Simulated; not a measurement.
# TlO6Ba2Ca, r2SCAN: a self-consistent calculation at fixed positions

Program: an electronic-structure code (development build), plane waves with its own PAW datasets. The cell is a known structure type with other elements put in, at an estimated volume. It was generated, and needn't be a real material.

## Input

Lengths are in Å, energies in eV and positions fractional. Keys for the starting density, mixing and convergence are left out.

```yaml
crystal:
  lattice:
    - [0.0, 4.348425, 4.348425]
    - [4.348425, 0.0, 4.348425]
    - [4.348425, 4.348425, 0.0]
  atoms:
    - { symbol: Tl, position: [0.5, 0.5, 0.5] }
    - { symbol: O, position: [0.7326, 0.2674, 0.2674] }
    - { symbol: O, position: [0.2674, 0.7326, 0.2674] }
    - { symbol: O, position: [0.2674, 0.7326, 0.7326] }
    - { symbol: O, position: [0.7326, 0.2674, 0.7326] }
    - { symbol: O, position: [0.2674, 0.2674, 0.7326] }
    - { symbol: O, position: [0.7326, 0.7326, 0.2674] }
    - { symbol: Ba, position: [0.25, 0.25, 0.25] }
    - { symbol: Ba, position: [0.75, 0.75, 0.75] }
    - { symbol: Ca, position: [0.0, 0.0, 0.0] }
kpoints:
  mp_grid: { grid: [4, 4, 4], shift: [0.0, 0.0, 0.0] }
magnetization:
  spin_polarized: false
scf:
  occupations: { method: fermi_dirac }
  lower_state_search: "off"
hamiltonian:
  pseudopotentials: { kind: paw }
  xc: r2scan
basis:
  ecutwfc: 500
```

## Result

- Free energy: -28622.5221 eV per cell, -2862.2522 eV per atom (its zero depends on the PAW datasets)
- Energy extrapolated to zero smearing: -28622.4398 eV per cell
- Valence electrons: 79
- k-points at the start of the run: 8
- Spin: not polarised

Electrons near each atom are the smooth valence density's integral over a sphere (radii in Å: Tl 1.40, O 0.95, Ba 1.40, Ca 1.40). The spheres may overlap, only waves up to 11 Å⁻¹ are summed, and the values aren't ionic charges.

| Atom | Electrons |
|---|---|
| Tl 1 | 12.06 |
| O 2 | 5.61 |
| O 3 | 5.61 |
| O 4 | 5.61 |
| O 5 | 5.61 |
| O 6 | 5.61 |
| O 7 | 5.61 |
| Ba 8 | 7.29 |
| Ba 9 | 7.29 |
| Ca 10 | 8.60 |

Long-wave Fourier components of the smooth valence density, as its integral over the cell times exp(-iG·r), in electrons:

| h k l | d, Å | Re | Im |
|---|---|---|---|
| 0 0 1 | 5.021 | -5.78 | 0.00 |
| 0 1 0 | 5.021 | -5.78 | 0.00 |
| 1 0 0 | 5.021 | -5.78 | 0.00 |
| 1 1 1 | 5.021 | -5.78 | 0.00 |
| 0 1 1 | 4.348 | 15.9 | 0.00 |
| 1 0 1 | 4.348 | 15.9 | 0.00 |
| 1 1 0 | 4.348 | 15.9 | 0.00 |
| 0 1 -1 | 3.075 | 10.9 | 0.00 |
| 1 0 -1 | 3.075 | 10.9 | 0.00 |
| 1 1 2 | 3.075 | 10.9 | 0.00 |
| 1 2 1 | 3.075 | 10.9 | 0.00 |
| 1 -1 0 | 3.075 | 10.9 | 0.00 |
| 2 1 1 | 3.075 | 10.9 | 0.00 |
| 0 1 2 | 2.622 | 0.05 | 0.00 |

This state isn't known to be the ground state.
